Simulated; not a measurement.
# Se2Co2, PBEsol +U: a self-consistent calculation at fixed positions

Program: an electronic-structure code (development build), plane waves with its own PAW datasets. The cell is strained, with displaced atoms. It was generated, and needn't be a real material.

## Input

Lengths are in Å, energies in eV and positions fractional. Keys for the starting density, mixing and convergence are left out.

```yaml
crystal:
  lattice:
    - [1.821366, 3.118056, 0.042233]
    - [-1.751403, 3.077663, 0.053591]
    - [-0.016316, 0.079471, 5.339523]
  atoms:
    - { symbol: Se, position: [0.326892, 0.309566, 0.235868] }
    - { symbol: Se, position: [0.6621, 0.672178, 0.764498] }
    - { symbol: Co, position: [0.024889, 0.005195, 0.011174], spin: 3, spin_axis: [-0.00306, 0.01488, 0.99988] }
    - { symbol: Co, position: [0.979798, 0.035468, 0.493676], spin: -3, spin_axis: [-0.00306, 0.01488, 0.99988] }
kpoints:
  mp_grid: { grid: [6, 6, 4], shift: [0.5, 0.5, 0.5] }
magnetization:
  noncollinear: true
  spin_orbit: false
scf:
  occupations: { method: fermi_dirac, width: 0.0389 }
hamiltonian:
  pseudopotentials: { kind: paw }
  xc: pbesol
  hubbard:
    projectors: all-electron-ortho-atomic
    sites: [{ species: Co, l: d, u_eff: 4.37 }]
basis:
  ecutwfc: 420
```

## Result

- Free energy: -21030.5281 eV per cell, -5257.6320 eV per atom (its zero depends on the PAW datasets)
- Energy extrapolated to zero smearing: -21030.5248 eV per cell
- Valence electrons: 66
- k-points at the start of the run: 144
- Spin: spinor wavefunctions
- Total spin moment of the cell: about (0.0, 0.0, 2.0) μB

Electrons near each atom are the smooth valence density's integral over a sphere (radii in Å: Se 1.40, Co 1.39). The spheres may overlap, only waves up to 11 Å⁻¹ are summed, and the values aren't ionic charges. The spin moments are the program's own, under a smooth weight round each atom that overlaps its neighbours', so an atom can show some of a neighbour's spin and they needn't add up to the total.

| Atom | Electrons | Spin moment (x, y, z), μB |
|---|---|---|
| Se 1 | 15.34 | 0.00, 0.00, -0.19 |
| Se 2 | 15.24 | 0.00, 0.00, -0.20 |
| Co 3 | 17.07 | 0.00, 0.02, 1.13 |
| Co 4 | 16.78 | 0.00, 0.02, 1.37 |

Eigenvalues of the Hubbard occupation matrices (spin and orbital together):

- Co 3 3d: 0.21 0.22 0.84 0.85 0.95 0.96 0.97 0.97 0.97 0.97
- Co 4 3d: 0.13 0.16 0.88 0.92 0.96 0.97 0.97 0.97 0.97 0.97

Long-wave Fourier components of the smooth valence density, as the integral over the cell of the density times exp(-iG·r), in electrons:

| h k l | d, Å | Re | Im |
|---|---|---|---|
| 0 0 1 | 5.338 | 2.48 | -1.68 |
| 1 0 0 | 3.125 | 14.5 | -0.77 |
| 1 1 0 | 3.096 | 12.5 | -4.85 |
| 0 1 0 | 3.064 | 16.0 | -3.78 |
| 1 1 1 | 2.714 | 14.9 | -1.02 |
| 1 0 1 | 2.708 | -18.5 | -5.32 |
| 1 0 -1 | 2.686 | 16.5 | -1.48 |
| 0 1 1 | 2.682 | -18.7 | -0.12 |
| 0 0 2 | 2.669 | 3.83 | -0.68 |
| 1 1 -1 | 2.643 | -17.0 | -1.40 |
| 0 1 -1 | 2.634 | 17.5 | 4.53 |
| 1 1 2 | 2.053 | 30.5 | -2.35 |
| 1 0 2 | 2.039 | 24.1 | -0.70 |
| 0 1 2 | 2.034 | 23.2 | -2.87 |

This state isn't known to be the ground state.
